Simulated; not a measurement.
# Co4Sb4S4, r2SCAN: a self-consistent calculation at fixed positions

Program: an electronic-structure code (development build), plane waves with its own PAW datasets. The cell is strained, with displaced atoms. It was generated, and needn't be a real material.

## Input

Lengths are in Å, energies in eV and positions fractional. Keys for the starting density, mixing and convergence are left out.

```yaml
crystal:
  lattice:
    - [4.903894, -0.001435, -0.004128]
    - [-0.001723, 5.887165, -0.003174]
    - [-0.006112, -0.003914, 7.290091]
  atoms:
    - { symbol: Co, position: [0.307813, 0.00533, 0.00308] }
    - { symbol: Co, position: [0.267833, 0.019449, 0.494256] }
    - { symbol: Co, position: [0.751832, 0.51301, 0.284069] }
    - { symbol: Co, position: [0.691906, 0.511225, 0.742936] }
    - { symbol: Sb, position: [0.022637, 0.402491, 0.023336] }
    - { symbol: Sb, position: [0.06457, 0.388189, 0.526202] }
    - { symbol: Sb, position: [0.988436, 0.859633, 0.231373] }
    - { symbol: Sb, position: [0.95478, 0.886877, 0.746722] }
    - { symbol: S, position: [0.502837, 0.648107, 0.000141] }
    - { symbol: S, position: [0.456576, 0.614382, 0.489754] }
    - { symbol: S, position: [0.552494, 0.109057, 0.244697] }
    - { symbol: S, position: [0.550291, 0.109957, 0.773541] }
kpoints:
  mp_grid: { grid: [4, 3, 3], shift: [0.5, 0.0, 0.5] }
magnetization:
  spin_polarized: false
scf:
  occupations: { method: fermi_dirac }
  lower_state_search: "off"
hamiltonian:
  pseudopotentials: { kind: paw }
  xc: r2scan
basis:
  ecutwfc: 500
```

## Result

- Free energy: -50147.9714 eV per cell, -4178.9976 eV per atom (its zero depends on the PAW datasets)
- Energy extrapolated to zero smearing: -50147.9337 eV per cell
- Valence electrons: 152
- k-points at the start of the run: 18
- Spin: not polarised

Electrons near each atom are the smooth valence density's integral over a sphere (radii in Å: Co 1.39, Sb 1.40, S 1.32). The spheres may overlap, only waves up to 11 Å⁻¹ are summed, and the values aren't ionic charges.

| Atom | Electrons |
|---|---|
| Co 1 | 17.24 |
| Co 2 | 16.90 |
| Co 3 | 17.20 |
| Co 4 | 17.00 |
| Sb 5 | 13.12 |
| Sb 6 | 13.35 |
| Sb 7 | 13.29 |
| Sb 8 | 13.24 |
| S 9 | 5.42 |
| S 10 | 5.60 |
| S 11 | 5.42 |
| S 12 | 5.55 |

Long-wave Fourier components of the smooth valence density, as the integral over the cell of the density times exp(-iG·r), in electrons:

| h k l | d, Å | Re | Im |
|---|---|---|---|
| 0 0 1 | 7.290 | -1.87 | -0.62 |
| 0 1 0 | 5.887 | -1.46 | 3.42 |
| 1 0 0 | 4.904 | 17.0 | -0.42 |
| 0 1 -1 | 4.583 | 3.36 | 2.42 |
| 0 1 1 | 4.578 | 6.92 | 3.22 |
| 1 0 -1 | 4.072 | -0.43 | 6.36 |
| 1 0 1 | 4.066 | -4.26 | -3.95 |
| 1 -1 0 | 3.769 | 4.49 | -46.0 |
| 1 1 0 | 3.767 | -12.0 | -42.7 |
| 0 0 2 | 3.645 | 0.68 | -2.79 |
| 1 1 -1 | 3.349 | -0.66 | -2.01 |
| 1 -1 -1 | 3.349 | -2.51 | -6.17 |
| 1 -1 1 | 3.347 | -12.2 | 8.22 |
| 1 1 1 | 3.344 | -3.47 | 7.19 |

This state isn't known to be the ground state. Spin polarisation was switched off, and a magnetic state may lie much lower.
